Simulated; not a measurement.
# BiAgCs2I6, r2SCAN: a self-consistent calculation at fixed positions

Program: an electronic-structure code (development build), plane waves with its own PAW datasets. The cell is a known structure type with other elements put in, at an estimated volume. It was generated, and needn't be a real material.

## Input

Lengths are in Å, energies in eV and positions fractional. Keys for the starting density, mixing and convergence are left out.

```yaml
crystal:
  lattice:
    - [0.0, 5.929071, 5.929071]
    - [5.929071, 0.0, 5.929071]
    - [5.929071, 5.929071, 0.0]
  atoms:
    - { symbol: Bi, position: [0.0, 0.0, 0.0] }
    - { symbol: Ag, position: [0.5, 0.5, 0.5] }
    - { symbol: Cs, position: [0.75, 0.75, 0.75] }
    - { symbol: Cs, position: [0.25, 0.25, 0.25] }
    - { symbol: I, position: [0.7522, 0.7522, 0.2478] }
    - { symbol: I, position: [0.2478, 0.2478, 0.7522] }
    - { symbol: I, position: [0.2478, 0.7522, 0.7522] }
    - { symbol: I, position: [0.7522, 0.2478, 0.2478] }
    - { symbol: I, position: [0.7522, 0.2478, 0.7522] }
    - { symbol: I, position: [0.2478, 0.7522, 0.2478] }
kpoints:
  mp_grid: { grid: [3, 3, 3], shift: [0.0, 0.0, 0.0] }
magnetization:
  spin_polarized: false
scf:
  occupations: { method: fermi_dirac }
  lower_state_search: "off"
hamiltonian:
  pseudopotentials: { kind: paw }
  xc: r2scan
basis:
  ecutwfc: 500
```

## Result

- Free energy: -76564.7170 eV per cell, -7656.4717 eV per atom (its zero depends on the PAW datasets)
- Energy extrapolated to zero smearing: -76564.7169 eV per cell
- Valence electrons: 154
- k-points at the start of the run: 4
- Spin: not polarised

Electrons near each atom are the smooth valence density's integral over a sphere (radii in Å: Bi 1.40, Ag 1.40, Cs 1.40, I 1.40). The spheres may overlap, only waves up to 11 Å⁻¹ are summed, and the values aren't ionic charges.

| Atom | Electrons |
|---|---|
| Bi 1 | 12.73 |
| Ag 2 | 17.90 |
| Cs 3 | 6.65 |
| Cs 4 | 6.65 |
| I 5 | 15.13 |
| I 6 | 15.13 |
| I 7 | 15.13 |
| I 8 | 15.13 |
| I 9 | 15.13 |
| I 10 | 15.13 |

Long-wave Fourier components of the smooth valence density, as its integral over the cell times exp(-iG·r), in electrons:

| h k l | d, Å | Re | Im |
|---|---|---|---|
| 0 1 0 | 6.846 | -3.27 | 0.00 |
| 1 0 0 | 6.846 | -3.27 | 0.00 |
| 0 0 1 | 6.846 | -3.27 | 0.00 |
| 1 1 1 | 6.846 | -3.27 | 0.00 |
| 0 1 1 | 5.929 | 45.5 | 0.00 |
| 1 0 1 | 5.929 | 45.5 | 0.00 |
| 1 1 0 | 5.929 | 45.5 | 0.00 |
| 1 -1 0 | 4.192 | 9.56 | 0.00 |
| 0 1 -1 | 4.192 | 9.56 | 0.00 |
| 1 0 -1 | 4.192 | 9.56 | 0.00 |
| 1 2 1 | 4.192 | 9.56 | 0.00 |
| 2 1 1 | 4.192 | 9.56 | 0.00 |
| 1 1 2 | 4.192 | 9.56 | 0.00 |
| 0 2 1 | 3.575 | -5.22 | 0.00 |

This state isn't known to be the ground state.
